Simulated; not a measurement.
# Sb4Mn4, LDA +U with spin-orbit coupling: a self-consistent calculation at fixed positions

Program: an electronic-structure code (development build), plane waves with its own PAW datasets. The cell matches entry 1539189 of the Crystallography Open Database, at 0.976 times its volume per atom.

## Input

Lengths are in Å, energies in eV and positions fractional. Keys for the starting density, mixing and convergence are left out.

```yaml
crystal:
  lattice:
    - [0.0, 7.094562, 0.0]
    - [4.096054, 0.0, 0.0]
    - [0.0, 0.0, 5.752327]
  atoms:
    - { symbol: Sb, position: [0.33335, 0.99995, 0.25] }
    - { symbol: Sb, position: [0.83335, 0.49995, 0.25] }
    - { symbol: Sb, position: [0.16665, 0.49995, 0.75] }
    - { symbol: Sb, position: [0.66665, 0.99995, 0.75] }
    - { symbol: Mn, position: [0.0, 0.0, 0.0], spin: 4.5, spin_axis: [0.0, 0.0, 1.0] }
    - { symbol: Mn, position: [0.5, 0.5, 0.0], spin: 4.5, spin_axis: [0.0, 0.0, 1.0] }
    - { symbol: Mn, position: [0.0, 0.0, 0.5], spin: 4.5, spin_axis: [0.0, 0.0, 1.0] }
    - { symbol: Mn, position: [0.5, 0.5, 0.5], spin: 4.5, spin_axis: [0.0, 0.0, 1.0] }
kpoints:
  mp_grid: { grid: [3, 5, 3], shift: [0.5, 0.5, 0.0] }
magnetization:
  noncollinear: true
  spin_orbit: true
scf:
  occupations: { method: fermi_dirac }
hamiltonian:
  pseudopotentials: { kind: paw_fr }
  xc: lda
  hubbard:
    projectors: all-electron-ortho-atomic
    sites: [{ species: Mn, l: d, u_eff: 5.02 }]
basis:
  ecutwfc: 420
```

## Result

- Free energy: -40708.1207 eV per cell, -5088.5151 eV per atom (its zero depends on the PAW datasets)
- Energy extrapolated to zero smearing: -40708.0776 eV per cell
- Valence electrons: 120
- k-points at the start of the run: 18
- Spin: spinor wavefunctions
- Total spin moment of the cell: about (0.0, 0.0, 16.4) μB

Electrons near each atom are the smooth valence density's integral over a sphere (radii in Å: Sb 1.40, Mn 1.40). The spheres may overlap, only waves up to 11 Å⁻¹ are summed, and the values aren't ionic charges. The spin moments are the program's own, under a smooth weight round each atom that overlaps its neighbours', so an atom can show some of a neighbour's spin and they needn't add up to the total.

| Atom | Electrons | Spin moment (x, y, z), μB |
|---|---|---|
| Sb 1 | 13.31 | 0.00, 0.00, -0.11 |
| Sb 2 | 13.31 | 0.00, 0.00, -0.11 |
| Sb 3 | 13.31 | 0.00, 0.00, -0.11 |
| Sb 4 | 13.31 | 0.00, 0.00, -0.11 |
| Mn 5 | 14.22 | 0.00, -0.08, 3.89 |
| Mn 6 | 14.22 | 0.00, -0.08, 3.89 |
| Mn 7 | 14.22 | 0.00, 0.08, 3.89 |
| Mn 8 | 14.22 | 0.00, 0.08, 3.89 |

Eigenvalues of the Hubbard occupation matrices (spin and orbital together):

- Mn 5 3d: 0.03 0.04 0.07 0.21 0.21 0.96 0.96 0.99 0.99 0.99
- Mn 6 3d: 0.03 0.04 0.07 0.21 0.21 0.96 0.96 0.99 0.99 0.99
- Mn 7 3d: 0.03 0.04 0.07 0.21 0.21 0.96 0.96 0.99 0.99 0.99
- Mn 8 3d: 0.03 0.04 0.07 0.21 0.21 0.96 0.96 0.99 0.99 0.99

Long-wave Fourier components of the smooth valence density, as its integral over the cell times exp(-iG·r), in electrons:

| h k l | d, Å | Re | Im |
|---|---|---|---|
| 1 1 0 | 3.547 | 25.0 | -0.01 |
| 1 -1 0 | 3.547 | 25.0 | 0.01 |
| 2 0 0 | 3.547 | 25.0 | 0.00 |
| 1 1 1 | 3.019 | -31.0 | -0.01 |
| 1 1 -1 | 3.019 | 31.0 | 0.01 |
| 1 -1 1 | 3.019 | -31.0 | 0.01 |
| 1 -1 -1 | 3.019 | 31.0 | -0.01 |
| 2 0 1 | 3.019 | 31.0 | 0.00 |
| 2 0 -1 | 3.019 | -31.0 | 0.00 |
| 0 0 2 | 2.876 | 5.80 | 0.00 |
| 1 1 2 | 2.234 | 46.5 | 0.00 |
| 1 1 -2 | 2.234 | 46.5 | 0.00 |
| 1 -1 2 | 2.234 | 46.5 | 0.00 |
| 1 -1 -2 | 2.234 | 46.5 | 0.00 |

This state isn't known to be the ground state.
